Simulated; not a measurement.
# MnScF6, PBE: a self-consistent calculation at fixed positions

Program: an electronic-structure code (development build), plane waves with its own PAW datasets. The cell is a known structure type with other elements put in, then strained and with its atoms displaced. It was generated, and needn't be a real material.

## Input

Lengths are in Å, energies in eV and positions fractional. Keys for the starting density, mixing and convergence are left out.

```yaml
crystal:
  lattice:
    - [5.520518, 0.088253, 0.125168]
    - [-2.68383, 4.762339, -0.03306]
    - [0.060609, -3.173921, 4.82163]
  atoms:
    - { symbol: Mn, position: [0.497281, 0.002258, 0.502286] }
    - { symbol: Sc, position: [0.983715, 0.990643, 0.000935] }
    - { symbol: F, position: [0.34601, 0.485988, 0.246686] }
    - { symbol: F, position: [0.767167, 0.104737, 0.245128] }
    - { symbol: F, position: [0.131133, 0.889291, 0.233721] }
    - { symbol: F, position: [0.652492, 0.515777, 0.755771] }
    - { symbol: F, position: [0.237066, 0.891464, 0.751466] }
    - { symbol: F, position: [0.854393, 0.098238, 0.760372] }
kpoints:
  mp_grid: { grid: [4, 5, 4], shift: [0.5, 0.5, 0.0] }
magnetization:
  spin_polarized: true
scf:
  occupations: { method: fermi_dirac, width: 0.0166 }
hamiltonian:
  pseudopotentials: { kind: paw }
  xc: pbe
basis:
  ecutwfc: 420
```

## Result

- Free energy: -10892.0384 eV per cell, -1361.5048 eV per atom (its zero depends on the PAW datasets)
- Energy extrapolated to zero smearing: -10892.0355 eV per cell
- Valence electrons: 68
- k-points at the start of the run: 40
- Spin: collinear
- Total spin moment of the cell: about 4.0 μB

Electrons near each atom are the smooth valence density's integral over a sphere (radii in Å: Mn 1.40, Sc 1.40, F 0.96). The spheres may overlap, only waves up to 11 Å⁻¹ are summed, and the values aren't ionic charges. The spin moments are the program's own, from other spheres that don't overlap.

| Atom | Electrons | Spin moment, μB |
|---|---|---|
| Mn 1 | 13.72 | 3.58 |
| Sc 2 | 10.20 | 0.01 |
| F 3 | 6.65 | -0.03 |
| F 4 | 6.71 | 0.00 |
| F 5 | 6.68 | 0.01 |
| F 6 | 6.68 | -0.01 |
| F 7 | 6.67 | 0.00 |
| F 8 | 6.68 | 0.01 |

Long-wave Fourier components of the smooth valence density, as its integral over the cell times exp(-iG·r), in electrons:

| h k l | d, Å | Re | Im |
|---|---|---|---|
| 0 0 1 | 4.837 | -2.34 | 0.15 |
| 1 0 0 | 4.663 | -1.90 | 0.93 |
| 0 1 -1 | 4.546 | -2.03 | 0.36 |
| 1 -1 0 | 4.444 | -2.17 | 0.24 |
| 0 1 0 | 4.027 | 26.2 | 0.86 |
| 1 -1 1 | 4.018 | 26.6 | 0.03 |
| 1 0 -1 | 3.949 | 26.5 | 1.86 |
| 1 0 1 | 2.971 | 10.2 | 0.13 |
| 0 1 -2 | 2.880 | 8.93 | 0.75 |
| 1 -1 -1 | 2.831 | 9.40 | 0.80 |
| 1 1 -1 | 2.808 | 2.18 | 1.41 |
| 2 -1 0 | 2.757 | 1.18 | 1.33 |
| 1 -2 1 | 2.732 | 2.05 | 0.15 |
| 1 -1 2 | 2.510 | -6.02 | 0.08 |

This state isn't known to be the ground state.
